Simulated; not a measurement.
# Pd3Bi3Y3, a composed functional: a self-consistent calculation at fixed positions

Program: an electronic-structure code (development build), plane waves with its own PAW datasets. The cell is a known structure type with other elements put in, at an estimated volume. It was generated, and needn't be a real material.

## Input

Lengths are in Å, energies in eV and positions fractional. Keys for the starting density, mixing and convergence are left out.

```yaml
crystal:
  lattice:
    - [3.925861, 6.799785, 0.0]
    - [-3.925861, 6.799785, 0.0]
    - [0.0, 0.0, 3.801214]
  atoms:
    - { symbol: Pd, position: [0.0, 0.0, 0.5] }
    - { symbol: Bi, position: [0.245, 0.755, 0.0] }
    - { symbol: Bi, position: [0.755, 0.0, 0.0] }
    - { symbol: Bi, position: [0.0, 0.245, 0.0] }
    - { symbol: Pd, position: [0.3333, 0.3334, 0.0] }
    - { symbol: Pd, position: [0.6667, 0.6666, 0.0] }
    - { symbol: "Y", position: [0.585, 0.415, 0.5] }
    - { symbol: "Y", position: [0.415, 0.0, 0.5] }
    - { symbol: "Y", position: [0.0, 0.585, 0.5] }
kpoints:
  mp_grid: { grid: [3, 3, 5], shift: [0.0, 0.0, 0.5] }
magnetization:
  spin_polarized: false
scf:
  occupations: { method: fermi_dirac, width: 0.1197 }
  lower_state_search: "off"
hamiltonian:
  pseudopotentials: { kind: paw }
  xc: { exchange: r2scan, correlation: pbe }
basis:
  ecutwfc: 500
```

## Result

- Free energy: -69767.6526 eV per cell, -7751.9614 eV per atom (its zero depends on the PAW datasets)
- Energy extrapolated to zero smearing: -69767.5239 eV per cell
- Valence electrons: 132
- k-points at the start of the run: 12
- Spin: not polarised

Electrons near each atom are the smooth valence density's integral over a sphere (radii in Å: Pd 1.40, Bi 1.40, Y 1.40). The spheres may overlap, only waves up to 11 Å⁻¹ are summed, and the values aren't ionic charges.

| Atom | Electrons |
|---|---|
| Pd 1 | 17.66 |
| Bi 2 | 13.05 |
| Bi 3 | 13.05 |
| Bi 4 | 13.05 |
| Pd 5 | 17.35 |
| Pd 6 | 17.35 |
| Y 7 | 8.80 |
| Y 8 | 8.80 |
| Y 9 | 8.80 |

Long-wave Fourier components of the smooth valence density, as the integral over the cell of the density times exp(-iG·r), in electrons:

| h k l | d, Å | Re | Im |
|---|---|---|---|
| 0 1 0 | 6.800 | 7.12 | 0.00 |
| 1 1 0 | 6.800 | 7.13 | 0.00 |
| 1 0 0 | 6.800 | 7.13 | 0.00 |
| 1 2 0 | 3.926 | 24.0 | 6.73 |
| 1 -1 0 | 3.926 | 24.0 | 6.73 |
| 2 1 0 | 3.926 | 24.0 | -6.73 |
| 0 0 1 | 3.801 | 23.4 | 0.00 |
| 0 2 0 | 3.400 | 2.66 | 0.00 |
| 2 2 0 | 3.400 | 2.64 | 0.00 |
| 2 0 0 | 3.400 | 2.64 | 0.00 |
| 0 1 1 | 3.318 | -11.7 | 0.00 |
| 0 1 -1 | 3.318 | -11.7 | 0.00 |
| 1 0 1 | 3.318 | -11.7 | 0.00 |
| 1 0 -1 | 3.318 | -11.7 | 0.00 |

This state isn't known to be the ground state.
